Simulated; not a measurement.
# K2OsO2Cl4, a composed functional: a self-consistent calculation at fixed positions

Program: an electronic-structure code (development build), plane waves with its own PAW datasets. The cell is strained, with displaced atoms. It was generated, and needn't be a real material.

## Input

Lengths are in Å, energies in eV and positions fractional. Keys for the starting density, mixing and convergence are left out.

```yaml
crystal:
  lattice:
    - [-3.484833, 3.481243, 4.3489]
    - [3.495982, -3.47997, 4.356789]
    - [3.481448, 3.476585, -4.347883]
  atoms:
    - { symbol: K, position: [0.747435, 0.252091, 0.495268] }
    - { symbol: K, position: [0.250674, 0.746374, 0.494131] }
    - { symbol: Os, position: [0.996475, 0.999046, 0.991473] }
    - { symbol: O, position: [0.205373, 0.202363, 0.003532] }
    - { symbol: O, position: [0.804228, 0.807315, 0.004396] }
    - { symbol: Cl, position: [0.229177, 0.229889, 0.472519] }
    - { symbol: Cl, position: [0.238084, 0.760498, 0.000777] }
    - { symbol: Cl, position: [0.760453, 0.75547, 0.518669] }
    - { symbol: Cl, position: [0.766115, 0.24244, 0.002936] }
kpoints:
  mp_grid: { grid: [4, 4, 4], shift: [0.0, 0.0, 0.5] }
magnetization:
  spin_polarized: false
scf:
  occupations: { method: fermi_dirac }
  lower_state_search: "off"
hamiltonian:
  pseudopotentials: { kind: paw }
  xc: { exchange: rpbe, correlation: lda }
basis:
  ecutwfc: 420
```

## Result

- Free energy: -20178.4867 eV per cell, -2242.0541 eV per atom (its zero depends on the PAW datasets)
- Energy extrapolated to zero smearing: -20178.4865 eV per cell
- Valence electrons: 74
- k-points at the start of the run: 32
- Spin: not polarised

Electrons near each atom are the smooth valence density's integral over a sphere (radii in Å: K 1.40, Os 1.40, O 0.95, Cl 1.28). The spheres may overlap, only waves up to 11 Å⁻¹ are summed, and the values aren't ionic charges.

| Atom | Electrons |
|---|---|
| K 1 | 7.81 |
| K 2 | 7.81 |
| Os 3 | 15.97 |
| O 4 | 5.70 |
| O 5 | 5.72 |
| Cl 6 | 6.32 |
| Cl 7 | 6.32 |
| Cl 8 | 6.34 |
| Cl 9 | 6.34 |

Long-wave Fourier components of the smooth valence density, as its integral over the cell times exp(-iG·r), in electrons:

| h k l | d, Å | Re | Im |
|---|---|---|---|
| 0 1 0 | 5.451 | 17.8 | -0.01 |
| 1 0 -1 | 5.438 | 17.9 | -0.42 |
| 1 0 0 | 5.436 | 18.3 | 0.18 |
| 0 1 -1 | 5.434 | 18.1 | -0.60 |
| 1 -1 0 | 4.929 | 9.60 | 0.09 |
| 0 0 1 | 4.924 | 9.59 | -0.49 |
| 1 1 -1 | 4.353 | 10.7 | 0.70 |
| 1 -1 -1 | 3.489 | 14.2 | -0.22 |
| 1 -1 1 | 3.479 | 14.3 | 0.87 |
| 0 2 -1 | 3.265 | 13.0 | 0.16 |
| 1 1 0 | 3.265 | 13.0 | 0.07 |
| 2 0 -1 | 3.260 | 12.8 | 0.36 |
| 1 1 -2 | 3.258 | 12.8 | -1.48 |
| 1 -2 0 | 2.939 | 11.1 | 0.14 |

This state isn't known to be the ground state.
